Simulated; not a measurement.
# Ba2RhO3, r2SCAN: a self-consistent calculation at fixed positions

Program: an electronic-structure code (development build), plane waves with its own PAW datasets. The cell is a known structure type with other elements put in, then strained and with its atoms displaced. It was generated, and needn't be a real material.

## Input

Lengths are in Å, energies in eV and positions fractional. Keys for the starting density, mixing and convergence are left out.

```yaml
crystal:
  lattice:
    - [0.001985, 0.003616, 3.884149]
    - [0.001453, -4.116728, -0.003846]
    - [6.73439, 2.054182, -1.9367]
  atoms:
    - { symbol: Ba, position: [0.397604, 0.318352, 0.682647] }
    - { symbol: Ba, position: [0.603265, 0.642828, 0.303691] }
    - { symbol: Rh, position: [0.958528, 0.006725, 0.976072] }
    - { symbol: O, position: [0.980418, 0.547236, 0.984078] }
    - { symbol: O, position: [0.186925, 0.163409, 0.330812] }
    - { symbol: O, position: [0.853282, 0.913272, 0.740468] }
kpoints:
  mp_grid: { grid: [5, 5, 3], shift: [0.0, 0.5, 0.5] }
magnetization:
  spin_polarized: false
scf:
  occupations: { method: fermi_dirac }
  lower_state_search: "off"
hamiltonian:
  pseudopotentials: { kind: paw }
  xc: r2scan
basis:
  ecutwfc: 500
```

## Result

- Free energy: -20051.9442 eV per cell, -3341.9907 eV per atom (its zero depends on the PAW datasets)
- Energy extrapolated to zero smearing: -20051.8683 eV per cell
- Valence electrons: 55
- k-points at the start of the run: 38
- Spin: not polarised

Electrons near each atom are the smooth valence density's integral over a sphere (radii in Å: Ba 1.40, Rh 1.40, O 0.95). The spheres may overlap, only waves up to 11 Å⁻¹ are summed, and the values aren't ionic charges.

| Atom | Electrons |
|---|---|
| Ba 1 | 7.51 |
| Ba 2 | 7.39 |
| Rh 3 | 17.39 |
| O 4 | 5.69 |
| O 5 | 5.65 |
| O 6 | 6.04 |

Long-wave Fourier components of the smooth valence density, as its integral over the cell times exp(-iG·r), in electrons:

| h k l | d, Å | Re | Im |
|---|---|---|---|
| 0 0 1 | 6.736 | 12.0 | 3.26 |
| 0 1 0 | 3.938 | 9.62 | -1.60 |
| 0 1 -1 | 3.936 | 6.67 | -0.87 |
| 1 0 0 | 3.733 | 14.1 | 3.04 |
| 1 0 -1 | 3.731 | 21.7 | 2.42 |
| 0 0 2 | 3.368 | 2.45 | 7.50 |
| 0 1 1 | 3.036 | 5.87 | 6.76 |
| 0 1 -2 | 3.034 | 4.19 | -3.05 |
| 1 0 1 | 2.939 | 11.2 | 8.33 |
| 1 0 -2 | 2.936 | 13.7 | -3.81 |
| 1 -1 0 | 2.828 | 19.7 | 1.47 |
| 1 1 -1 | 2.822 | 20.3 | 1.05 |
| 1 -1 1 | 2.608 | 0.39 | 2.53 |
| 1 -1 -1 | 2.607 | 1.59 | 0.65 |

This state isn't known to be the ground state.
